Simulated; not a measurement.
# SrSn2Ag2Pb6Mg12, a composed functional: a self-consistent calculation at fixed positions

Program: an electronic-structure code (development build), plane waves with its own PAW datasets. The cell is a stack of two films. It was generated, and needn't be a real material.

## Input

Lengths are in Å, energies in eV and positions fractional. Keys for the starting density, mixing and convergence are left out.

```yaml
crystal:
  lattice:
    - [4.881392, -0.009137, 0.033863]
    - [2.430599, 5.372926, 0.045309]
    - [0.175483, 0.133074, 25.168082]
  atoms:
    - { symbol: Sr, position: [0.668215, 0.879473, 0.022804] }
    - { symbol: Sn, position: [0.999749, 0.248273, 0.107914] }
    - { symbol: Sn, position: [0.231109, 0.85613, 0.15971] }
    - { symbol: Ag, position: [0.763294, 0.646415, 0.17546] }
    - { symbol: Ag, position: [0.358935, 0.496763, 0.072807] }
    - { symbol: Pb, position: [0.63689, 0.981803, 0.337944] }
    - { symbol: Pb, position: [0.90496, 0.344404, 0.468136] }
    - { symbol: Pb, position: [0.28208, 0.696076, 0.591632] }
    - { symbol: Pb, position: [0.601162, 0.00368, 0.717929] }
    - { symbol: Pb, position: [0.885773, 0.403965, 0.855461] }
    - { symbol: Pb, position: [0.262802, 0.653685, 0.988027] }
    - { symbol: Mg, position: [0.607138, 0.012688, 0.238955] }
    - { symbol: Mg, position: [0.923798, 0.356385, 0.368709] }
    - { symbol: Mg, position: [0.290019, 0.663995, 0.496265] }
    - { symbol: Mg, position: [0.600195, 0.995335, 0.624468] }
    - { symbol: Mg, position: [0.928761, 0.387477, 0.749933] }
    - { symbol: Mg, position: [0.303251, 0.696014, 0.883169] }
    - { symbol: Mg, position: [0.298664, 0.68738, 0.298555] }
    - { symbol: Mg, position: [0.622825, 0.01869, 0.433563] }
    - { symbol: Mg, position: [0.951273, 0.322421, 0.562051] }
    - { symbol: Mg, position: [0.266362, 0.689954, 0.690281] }
    - { symbol: Mg, position: [0.640195, 0.02346, 0.80804] }
    - { symbol: Mg, position: [0.905333, 0.367611, 0.952697] }
kpoints:
  mp_grid: { grid: [4, 4, 1], shift: [0.0, 0.0, 0.5] }
magnetization:
  spin_polarized: false
scf:
  occupations: { method: fermi_dirac, width: 0.0395 }
  lower_state_search: "off"
hamiltonian:
  pseudopotentials: { kind: paw }
  xc: { exchange: { b88: 0.3, rpw86: 0.7 }, correlation: lyp }
basis:
  ecutwfc: 420
```

## Result

- Free energy: -125899.0857 eV per cell, -5473.8733 eV per atom (its zero depends on the PAW datasets)
- Energy extrapolated to zero smearing: -125899.0593 eV per cell
- Valence electrons: 280
- k-points at the start of the run: 10
- Spin: not polarised

Electrons near each atom are the smooth valence density's integral over a sphere (radii in Å: Sr 1.40, Sn 1.40, Ag 1.40, Pb 1.40, Mg 1.40). The spheres may overlap, only waves up to 11 Å⁻¹ are summed, and the values aren't ionic charges.

| Atom | Electrons |
|---|---|
| Sr 1 | 8.15 |
| Sn 2 | 12.41 |
| Sn 3 | 12.52 |
| Ag 4 | 18.23 |
| Ag 5 | 18.36 |
| Pb 6 | 12.33 |
| Pb 7 | 12.38 |
| Pb 8 | 12.36 |
| Pb 9 | 12.43 |
| Pb 10 | 12.30 |
| Pb 11 | 12.58 |
| Mg 12 | 9.03 |
| Mg 13 | 8.93 |
| Mg 14 | 9.04 |
| Mg 15 | 9.11 |
| Mg 16 | 8.87 |
| Mg 17 | 8.92 |
| Mg 18 | 8.76 |
| Mg 19 | 9.02 |
| Mg 20 | 9.04 |
| Mg 21 | 9.00 |
| Mg 22 | 9.12 |
| Mg 23 | 9.05 |

Long-wave Fourier components of the smooth valence density, as its integral over the cell times exp(-iG·r), in electrons:

| h k l | d, Å | Re | Im |
|---|---|---|---|
| 0 0 1 | 25.165 | 13.1 | -10.6 |
| 0 0 2 | 12.583 | 5.85 | -22.9 |
| 0 0 3 | 8.388 | -8.52 | -17.7 |
| 0 0 4 | 6.291 | -12.1 | -0.18 |
| 0 1 0 | 5.377 | -18.3 | 23.0 |
| 0 1 1 | 5.270 | -14.4 | 7.52 |
| 0 1 -1 | 5.247 | -36.3 | 13.8 |
| 0 0 5 | 5.033 | -3.89 | 11.1 |
| 0 1 2 | 4.964 | -13.2 | -8.02 |
| 0 1 -2 | 4.926 | -61.3 | -14.2 |
| 0 1 3 | 4.549 | -13.8 | 6.77 |
| 0 1 -3 | 4.505 | 44.8 | 10.9 |
| 1 0 0 | 4.451 | -4.35 | 9.61 |
| 1 1 0 | 4.438 | 3.01 | -13.7 |

This state isn't known to be the ground state.
